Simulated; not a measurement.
# Pt2O2S2La2, LDA: a self-consistent calculation at fixed positions

Program: an electronic-structure code (development build), plane waves with its own PAW datasets. The cell is a known structure type with other elements put in, at an estimated volume, with no exact symmetry. It was generated, and needn't be a real material.

## Input

Lengths are in Å, energies in eV and positions fractional. Keys for the starting density, mixing and convergence are left out.

```yaml
crystal:
  lattice:
    - [3.96736882, -0.00039709, 0.00531149]
    - [-0.00039709, 4.0201608, -0.02627412]
    - [0.01185387, -0.0586397, 8.57003289]
  atoms:
    - { symbol: Pt, position: [0.748032, 0.245261, 0.501658] }
    - { symbol: Pt, position: [0.230333, 0.761237, 0.501146] }
    - { symbol: O, position: [0.754336, 0.244084, 0.003562] }
    - { symbol: O, position: [0.250122, 0.753548, 0.001613] }
    - { symbol: S, position: [0.249885, 0.2455, 0.692928] }
    - { symbol: S, position: [0.743466, 0.741648, 0.308068] }
    - { symbol: La, position: [0.257146, 0.251896, 0.130405] }
    - { symbol: La, position: [0.755314, 0.747327, 0.864776] }
kpoints:
  mp_grid: { grid: [5, 5, 2], shift: [0.0, 0.0, 0.0] }
magnetization:
  spin_polarized: false
scf:
  occupations: { method: fermi_dirac, width: 0.0636 }
  lower_state_search: "off"
hamiltonian:
  pseudopotentials: { kind: paw }
  xc: lda
basis:
  ecutwfc: 420
```

## Result

- Free energy: -39501.2584 eV per cell, -4937.6573 eV per atom (its zero depends on the PAW datasets)
- Energy extrapolated to zero smearing: -39501.1990 eV per cell
- Valence electrons: 82
- k-points at the start of the run: 26
- Spin: not polarised

Electrons near each atom are the smooth valence density's integral over a sphere (radii in Å: Pt 1.40, O 0.95, S 1.32, La 1.40). The spheres may overlap, only waves up to 11 Å⁻¹ are summed, and the values aren't ionic charges.

| Atom | Electrons |
|---|---|
| Pt 1 | 16.94 |
| Pt 2 | 16.94 |
| O 3 | 5.76 |
| O 4 | 5.75 |
| S 5 | 5.34 |
| S 6 | 5.32 |
| La 7 | 8.45 |
| La 8 | 8.39 |

Long-wave Fourier components of the smooth valence density, as its integral over the cell times exp(-iG·r), in electrons:

| h k l | d, Å | Re | Im |
|---|---|---|---|
| 0 0 1 | 8.569 | -13.0 | 0.30 |
| 0 0 2 | 4.285 | 31.1 | -0.85 |
| 0 1 0 | 4.020 | 1.39 | -0.04 |
| 1 0 0 | 3.967 | 1.41 | 0.09 |
| 0 1 -1 | 3.658 | 0.61 | -0.36 |
| 0 1 1 | 3.621 | -2.68 | 0.12 |
| 1 0 1 | 3.604 | -2.84 | 0.21 |
| 1 0 -1 | 3.596 | 0.30 | -0.70 |
| 0 1 -2 | 2.951 | 12.7 | -0.07 |
| 1 0 2 | 2.915 | -9.27 | 0.07 |
| 0 1 2 | 2.912 | -9.59 | -0.37 |
| 1 0 -2 | 2.907 | 11.9 | -0.33 |
| 0 0 3 | 2.857 | -13.7 | -0.20 |
| 1 -1 0 | 2.824 | -17.1 | -2.02 |

This state isn't known to be the ground state.
